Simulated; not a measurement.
# FeBaZn3, a composed functional: a self-consistent calculation at fixed positions

Program: an electronic-structure code (development build), plane waves with its own PAW datasets. The cell is a known structure type with other elements put in, at an estimated volume. It was generated, and needn't be a real material.

## Input

Lengths are in Å, energies in eV and positions fractional. Keys for the starting density, mixing and convergence are left out.

```yaml
crystal:
  lattice:
    - [4.312162, 0.0, 0.0]
    - [0.0, 4.312162, 0.0]
    - [0.0, 0.0, 4.312162]
  atoms:
    - { symbol: Fe, position: [0.0, 0.0, 0.0] }
    - { symbol: Ba, position: [0.5, 0.5, 0.5] }
    - { symbol: Zn, position: [0.5, 0.0, 0.0] }
    - { symbol: Zn, position: [0.0, 0.5, 0.0] }
    - { symbol: Zn, position: [0.0, 0.0, 0.5] }
kpoints:
  mp_grid: { grid: [4, 4, 4], shift: [0.0, 0.0, 0.0] }
magnetization:
  spin_polarized: false
scf:
  occupations: { method: fermi_dirac }
  lower_state_search: "off"
hamiltonian:
  pseudopotentials: { kind: paw }
  xc: { exchange: r2scan, correlation: pbesol }
basis:
  ecutwfc: 500
```

## Result

- Free energy: -20453.3396 eV per cell, -4090.6679 eV per atom (its zero depends on the PAW datasets)
- Energy extrapolated to zero smearing: -20453.2955 eV per cell
- Valence electrons: 62
- k-points at the start of the run: 10
- Spin: not polarised

Electrons near each atom are the smooth valence density's integral over a sphere (radii in Å: Fe 1.40, Ba 1.40, Zn 1.40). The spheres may overlap, only waves up to 11 Å⁻¹ are summed, and the values aren't ionic charges.

| Atom | Electrons |
|---|---|
| Fe 1 | 16.91 |
| Ba 2 | 7.63 |
| Zn 3 | 11.87 |
| Zn 4 | 11.87 |
| Zn 5 | 11.87 |

Long-wave Fourier components of the smooth valence density, as its integral over the cell times exp(-iG·r), in electrons:

| h k l | d, Å | Re | Im |
|---|---|---|---|
| 0 0 1 | 4.312 | 17.9 | 0.00 |
| 0 1 0 | 4.312 | 17.9 | 0.00 |
| 1 0 0 | 4.312 | 17.9 | 0.00 |
| 0 1 1 | 3.049 | 6.65 | 0.00 |
| 0 1 -1 | 3.049 | 6.65 | 0.00 |
| 1 0 1 | 3.049 | 6.65 | 0.00 |
| 1 0 -1 | 3.049 | 6.65 | 0.00 |
| 1 1 0 | 3.049 | 6.65 | 0.00 |
| 1 -1 0 | 3.049 | 6.65 | 0.00 |
| 1 1 1 | 2.490 | -14.7 | 0.00 |
| 1 1 -1 | 2.490 | -14.7 | 0.00 |
| 1 -1 1 | 2.490 | -14.7 | 0.00 |
| 1 -1 -1 | 2.490 | -14.7 | 0.00 |
| 0 0 2 | 2.156 | 30.5 | 0.00 |

This state isn't known to be the ground state.
